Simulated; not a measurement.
# Cs2Ag4Cl2, PBE: a self-consistent calculation at fixed positions

Program: an electronic-structure code (development build), plane waves with its own PAW datasets. The cell is a known structure type with other elements put in, then strained and with its atoms displaced. It was generated, and needn't be a real material.

## Input

Lengths are in Å, energies in eV and positions fractional. Keys for the starting density, mixing and convergence are left out.

```yaml
crystal:
  lattice:
    - [4.580964, 0.056133, 0.027067]
    - [2.199498, -7.347086, 0.051605]
    - [-0.042794, 0.037137, -7.165606]
  atoms:
    - { symbol: Cs, position: [0.42248, 0.227097, 0.265374] }
    - { symbol: Cs, position: [0.594619, 0.824783, 0.740177] }
    - { symbol: Ag, position: [0.257967, 0.428631, 0.762643] }
    - { symbol: Ag, position: [0.680885, 0.606112, 0.253814] }
    - { symbol: Ag, position: [0.901958, 0.217262, 0.731608] }
    - { symbol: Ag, position: [0.109016, 0.774665, 0.247531] }
    - { symbol: Cl, position: [0.99781, 0.037466, 0.508292] }
    - { symbol: Cl, position: [0.964671, 0.010763, 0.978515] }
kpoints:
  mp_grid: { grid: [4, 3, 3], shift: [0.0, 0.0, 0.5] }
magnetization:
  spin_polarized: false
scf:
  occupations: { method: fermi_dirac, width: 0.0356 }
  lower_state_search: "off"
hamiltonian:
  pseudopotentials: { kind: paw }
  xc: pbe
basis:
  ecutwfc: 420
```

## Result

- Free energy: -43864.2830 eV per cell, -5483.0354 eV per atom (its zero depends on the PAW datasets)
- Energy extrapolated to zero smearing: -43864.2829 eV per cell
- Valence electrons: 108
- k-points at the start of the run: 19
- Spin: not polarised

Electrons near each atom are the smooth valence density's integral over a sphere (radii in Å: Cs 1.40, Ag 1.40, Cl 1.28). The spheres may overlap, only waves up to 11 Å⁻¹ are summed, and the values aren't ionic charges.

| Atom | Electrons |
|---|---|
| Cs 1 | 6.71 |
| Cs 2 | 6.72 |
| Ag 3 | 17.98 |
| Ag 4 | 18.04 |
| Ag 5 | 18.44 |
| Ag 6 | 18.03 |
| Cl 7 | 6.54 |
| Cl 8 | 6.33 |

Long-wave Fourier components of the smooth valence density, as its integral over the cell times exp(-iG·r), in electrons:

| h k l | d, Å | Re | Im |
|---|---|---|---|
| 0 1 0 | 7.373 | -6.80 | 0.86 |
| 0 0 1 | 7.165 | -1.94 | 1.02 |
| 0 1 -1 | 5.166 | -39.6 | 0.65 |
| 0 1 1 | 5.112 | 36.9 | 4.23 |
| 1 0 0 | 4.404 | 18.6 | -0.64 |
| 1 1 0 | 4.343 | 15.6 | 0.33 |
| 1 0 -1 | 3.767 | -6.21 | -8.57 |
| 1 1 -1 | 3.738 | 1.55 | 7.14 |
| 1 0 1 | 3.738 | 4.91 | 5.37 |
| 1 1 1 | 3.691 | -3.41 | 1.20 |
| 0 2 0 | 3.687 | -12.5 | -4.53 |
| 0 0 2 | 3.583 | -55.3 | 0.23 |
| 1 -1 0 | 3.393 | 16.1 | 9.01 |
| 1 2 0 | 3.310 | 16.7 | -3.25 |

This state isn't known to be the ground state.
